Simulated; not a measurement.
# Br2B5Pr4, r2SCAN: a self-consistent calculation at fixed positions

Program: an electronic-structure code (development build), plane waves with its own PAW datasets. The cell is a crystal's, with a point defect. It was generated, and needn't be a real material.

## Input

Lengths are in Å, energies in eV and positions fractional. Keys for the starting density, mixing and convergence are left out.

```yaml
crystal:
  lattice:
    - [3.978797, 0.005025, 0.011676]
    - [-1.985046, 3.472257, 0.053346]
    - [0.046186, 0.27032, 16.023892]
  atoms:
    - { symbol: Br, position: [0.003904, 0.032578, 0.503526] }
    - { symbol: Br, position: [0.940463, 0.961457, 0.002333] }
    - { symbol: B, position: [0.658565, 0.83862, 0.254538] }
    - { symbol: B, position: [0.852784, 0.654798, 0.757356] }
    - { symbol: B, position: [0.188236, 0.844076, 0.256308] }
    - { symbol: B, position: [0.182022, 0.3567, 0.249158] }
    - { symbol: B, position: [0.815312, 0.164104, 0.761356] }
    - { symbol: Pr, position: [0.637296, 0.28562, 0.373423] }
    - { symbol: Pr, position: [0.314864, 0.656348, 0.867087] }
    - { symbol: Pr, position: [0.706642, 0.372608, 0.13384] }
    - { symbol: Pr, position: [0.290849, 0.643044, 0.629023] }
kpoints:
  mp_grid: { grid: [5, 5, 2], shift: [0.0, 0.0, 0.0] }
magnetization:
  spin_polarized: false
scf:
  occupations: { method: fermi_dirac }
  lower_state_search: standard
hamiltonian:
  pseudopotentials: { kind: paw }
  xc: r2scan
basis:
  ecutwfc: 500
```

## Result

- Free energy: -34162.6039 eV per cell, -3105.6913 eV per atom (its zero depends on the PAW datasets)
- Energy extrapolated to zero smearing: -34161.9669 eV per cell
- Valence electrons: 81
- k-points at the start of the run: 26
- Spin: not polarised

Electrons near each atom are the smooth valence density's integral over a sphere (radii in Å: Br 1.40, B 1.15, Pr 1.40). The spheres may overlap, only waves up to 11 Å⁻¹ are summed, and the values aren't ionic charges.

| Atom | Electrons |
|---|---|
| Br 1 | 6.24 |
| Br 2 | 6.21 |
| B 3 | 2.78 |
| B 4 | 2.58 |
| B 5 | 2.78 |
| B 6 | 2.76 |
| B 7 | 2.57 |
| Pr 8 | 10.51 |
| Pr 9 | 10.50 |
| Pr 10 | 10.51 |
| Pr 11 | 10.43 |

Long-wave Fourier components of the smooth valence density, as its integral over the cell times exp(-iG·r), in electrons:

| h k l | d, Å | Re | Im |
|---|---|---|---|
| 0 0 1 | 16.017 | -0.48 | -2.78 |
| 0 0 2 | 8.008 | -4.68 | 0.56 |
| 0 0 3 | 5.339 | -1.69 | 2.26 |
| 0 0 4 | 4.004 | -12.7 | -1.43 |
| 0 1 0 | 3.473 | -6.46 | 1.05 |
| 1 0 0 | 3.456 | -1.51 | 1.47 |
| 1 -1 0 | 3.449 | -7.98 | 2.31 |
| 0 1 1 | 3.418 | -16.3 | 0.87 |
| 1 0 1 | 3.394 | 14.0 | 5.20 |
| 1 -1 -1 | 3.380 | 14.9 | 1.11 |
| 0 1 -1 | 3.371 | 12.5 | 4.91 |
| 1 -1 1 | 3.364 | -13.1 | -1.31 |
| 1 0 -1 | 3.363 | -11.7 | 0.09 |
| 0 1 2 | 3.227 | 7.98 | 2.00 |

This state isn't known to be the ground state.
